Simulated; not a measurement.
# Al2K2O4, PBE: a self-consistent calculation at fixed positions

Program: an electronic-structure code (development build), plane waves with its own PAW datasets. The cell is strained, with displaced atoms. It was generated, and needn't be a real material.

## Input

Lengths are in Å, energies in eV and positions fractional. Keys for the starting density, mixing and convergence are left out.

```yaml
crystal:
  lattice:
    - [0.004909, 3.998174, 4.036618]
    - [4.028369, -0.025203, 4.066729]
    - [4.014685, 4.014602, -0.01152]
  atoms:
    - { symbol: Al, position: [0.138073, 0.171131, 0.11745] }
    - { symbol: Al, position: [0.894414, 0.877634, 0.862095] }
    - { symbol: K, position: [0.379819, 0.392844, 0.389393] }
    - { symbol: K, position: [0.624547, 0.595525, 0.640837] }
    - { symbol: O, position: [0.99378, 0.970185, 0.045916] }
    - { symbol: O, position: [0.540596, 0.982631, 0.962063] }
    - { symbol: O, position: [0.961136, 0.035998, 0.491505] }
    - { symbol: O, position: [0.084031, 0.505855, 0.918302] }
kpoints:
  mp_grid: { grid: [4, 4, 4], shift: [0.5, 0.0, 0.5] }
magnetization:
  spin_polarized: false
scf:
  occupations: { method: fermi_dirac }
  lower_state_search: "off"
hamiltonian:
  pseudopotentials: { kind: paw }
  xc: pbe
basis:
  ecutwfc: 420
```

## Result

- Free energy: -6429.0157 eV per cell, -803.6270 eV per atom (its zero depends on the PAW datasets)
- Energy extrapolated to zero smearing: -6429.0157 eV per cell
- Valence electrons: 48
- k-points at the start of the run: 32
- Spin: not polarised

Electrons near each atom are the smooth valence density's integral over a sphere (radii in Å: Al 1.40, K 1.40, O 0.95). The spheres may overlap, only waves up to 11 Å⁻¹ are summed, and the values aren't ionic charges.

| Atom | Electrons |
|---|---|
| Al 1 | 4.05 |
| Al 2 | 4.83 |
| K 3 | 7.81 |
| K 4 | 7.82 |
| O 5 | 5.71 |
| O 6 | 5.80 |
| O 7 | 5.79 |
| O 8 | 5.87 |

Long-wave Fourier components of the smooth valence density, as the integral over the cell of the density times exp(-iG·r), in electrons:

| h k l | d, Å | Re | Im |
|---|---|---|---|
| 0 1 0 | 4.682 | 1.78 | -0.02 |
| 0 0 1 | 4.661 | 2.52 | 3.21 |
| 1 1 1 | 4.643 | -5.29 | -1.14 |
| 1 0 0 | 4.636 | 2.64 | 0.13 |
| 1 1 0 | 4.057 | 2.63 | 5.10 |
| 0 1 1 | 4.019 | 1.91 | -0.31 |
| 1 0 1 | 4.019 | 0.23 | -2.91 |
| 0 1 -1 | 2.870 | 10.3 | 6.19 |
| 1 2 1 | 2.862 | -9.64 | 0.59 |
| 1 0 -1 | 2.849 | 8.34 | -0.48 |
| 1 -1 0 | 2.845 | 10.3 | 4.70 |
| 2 1 1 | 2.841 | -9.15 | 1.28 |
| 1 1 2 | 2.839 | -9.57 | -2.72 |
| 1 2 0 | 2.453 | 10.3 | -1.03 |

This state isn't known to be the ground state.
